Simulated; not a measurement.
# ThTe, a composed functional: a self-consistent calculation at fixed positions

Program: an electronic-structure code (development build), plane waves with its own PAW datasets. The cell matches entry 1539714 of the Crystallography Open Database, at 1.038 times its volume per atom.

## Input

Lengths are in Å, energies in eV and positions fractional. Keys for the starting density, mixing and convergence are left out.

```yaml
crystal:
  lattice:
    - [3.885825, 0.0, 0.0]
    - [0.0, 3.885825, 0.0]
    - [0.0, 0.0, 3.885825]
  atoms:
    - { symbol: Th, position: [0.5, 0.5, 0.5] }
    - { symbol: Te, position: [0.0, 0.0, 0.0] }
kpoints:
  mp_grid: { grid: [5, 5, 5], shift: [0.0, 0.0, 0.0] }
magnetization:
  spin_polarized: false
scf:
  occupations: { method: tetrahedron }
  lower_state_search: "off"
hamiltonian:
  pseudopotentials: { kind: paw }
  xc:
    exchange: { pbe: { weight: 1.0, kappa: 0.532, mu: 0.1042 } }
    correlation: lyp
basis:
  ecutwfc: 420
```

## Result

- Free energy: -19842.8121 eV per cell, -9921.4060 eV per atom (its zero depends on the PAW datasets)
- Valence electrons: 28
- k-points at the start of the run: 10
- Spin: not polarised

Electrons near each atom are the smooth valence density's integral over a sphere (radii in Å: Th 1.40, Te 1.40). The spheres may overlap, only waves up to 11 Å⁻¹ are summed, and the values aren't ionic charges.

| Atom | Electrons |
|---|---|
| Th 1 | 8.54 |
| Te 2 | 14.23 |

Long-wave Fourier components of the smooth valence density, as its integral over the cell times exp(-iG·r), in electrons:

| h k l | d, Å | Re | Im |
|---|---|---|---|
| 0 0 1 | 3.886 | 5.55 | 0.00 |
| 0 1 0 | 3.886 | 5.55 | 0.00 |
| 1 0 0 | 3.886 | 5.55 | 0.00 |
| 0 1 1 | 2.748 | 11.7 | 0.00 |
| 0 1 -1 | 2.748 | 11.7 | 0.00 |
| 1 0 1 | 2.748 | 11.7 | 0.00 |
| 1 0 -1 | 2.748 | 11.7 | 0.00 |
| 1 1 0 | 2.748 | 11.7 | 0.00 |
| 1 -1 0 | 2.748 | 11.7 | 0.00 |
| 1 1 1 | 2.244 | 5.30 | 0.00 |
| 1 1 -1 | 2.244 | 5.30 | 0.00 |
| 1 -1 1 | 2.244 | 5.30 | 0.00 |
| 1 -1 -1 | 2.244 | 5.30 | 0.00 |
| 0 0 2 | 1.943 | 6.71 | 0.00 |

This state isn't known to be the ground state.
